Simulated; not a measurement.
# CsCrP2S7, r2SCAN: a self-consistent calculation at fixed positions

Program: an electronic-structure code (development build), plane waves with its own PAW datasets. The cell is strained, with displaced atoms. It was generated, and needn't be a real material.

## Input

Lengths are in Å, energies in eV and positions fractional. Keys for the starting density, mixing and convergence are left out.

```yaml
crystal:
  lattice:
    - [4.262525, 4.738474, -0.367051]
    - [4.514351, -4.964992, -0.13346]
    - [1.299255, 0.140275, -6.654119]
  atoms:
    - { symbol: Cs, position: [0.892204, 0.102121, 0.000928] }
    - { symbol: Cr, position: [0.500835, 0.524714, 0.506817] }
    - { symbol: P, position: [0.945306, 0.656876, 0.567991] }
    - { symbol: P, position: [0.337344, 0.051113, 0.431379] }
    - { symbol: S, position: [0.673493, 0.633575, 0.762853] }
    - { symbol: S, position: [0.355819, 0.315201, 0.23598] }
    - { symbol: S, position: [0.840751, 0.532572, 0.328489] }
    - { symbol: S, position: [0.460474, 0.150385, 0.666862] }
    - { symbol: S, position: [0.180563, 0.545404, 0.716361] }
    - { symbol: S, position: [0.44222, 0.824116, 0.281543] }
    - { symbol: S, position: [0.004252, 0.993384, 0.514782] }
kpoints:
  mp_grid: { grid: [3, 3, 3], shift: [0.0, 0.0, 0.0] }
magnetization:
  spin_polarized: false
scf:
  occupations: { method: fermi_dirac }
  lower_state_search: "off"
hamiltonian:
  pseudopotentials: { kind: paw }
  xc: r2scan
basis:
  ecutwfc: 500
```

## Result

- Free energy: -16932.8562 eV per cell, -1539.3506 eV per atom (its zero depends on the PAW datasets)
- Energy extrapolated to zero smearing: -16932.7313 eV per cell
- Valence electrons: 75
- k-points at the start of the run: 14
- Spin: not polarised

Electrons near each atom are the smooth valence density's integral over a sphere (radii in Å: Cs 1.40, Cr 1.40, P 1.39, S 1.32). The spheres may overlap, only waves up to 11 Å⁻¹ are summed, and the values aren't ionic charges.

| Atom | Electrons |
|---|---|
| Cs 1 | 6.69 |
| Cr 2 | 13.43 |
| P 3 | 5.40 |
| P 4 | 5.54 |
| S 5 | 5.59 |
| S 6 | 5.40 |
| S 7 | 5.43 |
| S 8 | 5.38 |
| S 9 | 5.45 |
| S 10 | 5.46 |
| S 11 | 5.50 |

Long-wave Fourier components of the smooth valence density, as its integral over the cell times exp(-iG·r), in electrons:

| h k l | d, Å | Re | Im |
|---|---|---|---|
| 0 1 0 | 6.596 | -10.4 | 2.00 |
| 0 0 1 | 6.562 | -23.9 | 0.86 |
| 1 0 0 | 6.203 | -10.8 | -0.67 |
| 1 0 1 | 5.090 | 9.35 | 7.84 |
| 0 1 1 | 5.066 | 9.14 | -10.2 |
| 1 -1 0 | 4.842 | 15.0 | -3.42 |
| 0 1 -1 | 4.326 | 13.2 | -3.00 |
| 1 1 0 | 4.253 | 5.22 | -2.21 |
| 1 0 -1 | 4.089 | 12.8 | 2.03 |
| 1 1 1 | 4.060 | -9.66 | 2.89 |
| 1 -1 1 | 3.999 | -9.61 | 10.9 |
| 1 -1 -1 | 3.800 | -8.74 | 8.18 |
| 0 2 0 | 3.298 | 14.3 | -13.1 |
| 0 0 2 | 3.281 | 4.09 | -1.66 |

This state isn't known to be the ground state.
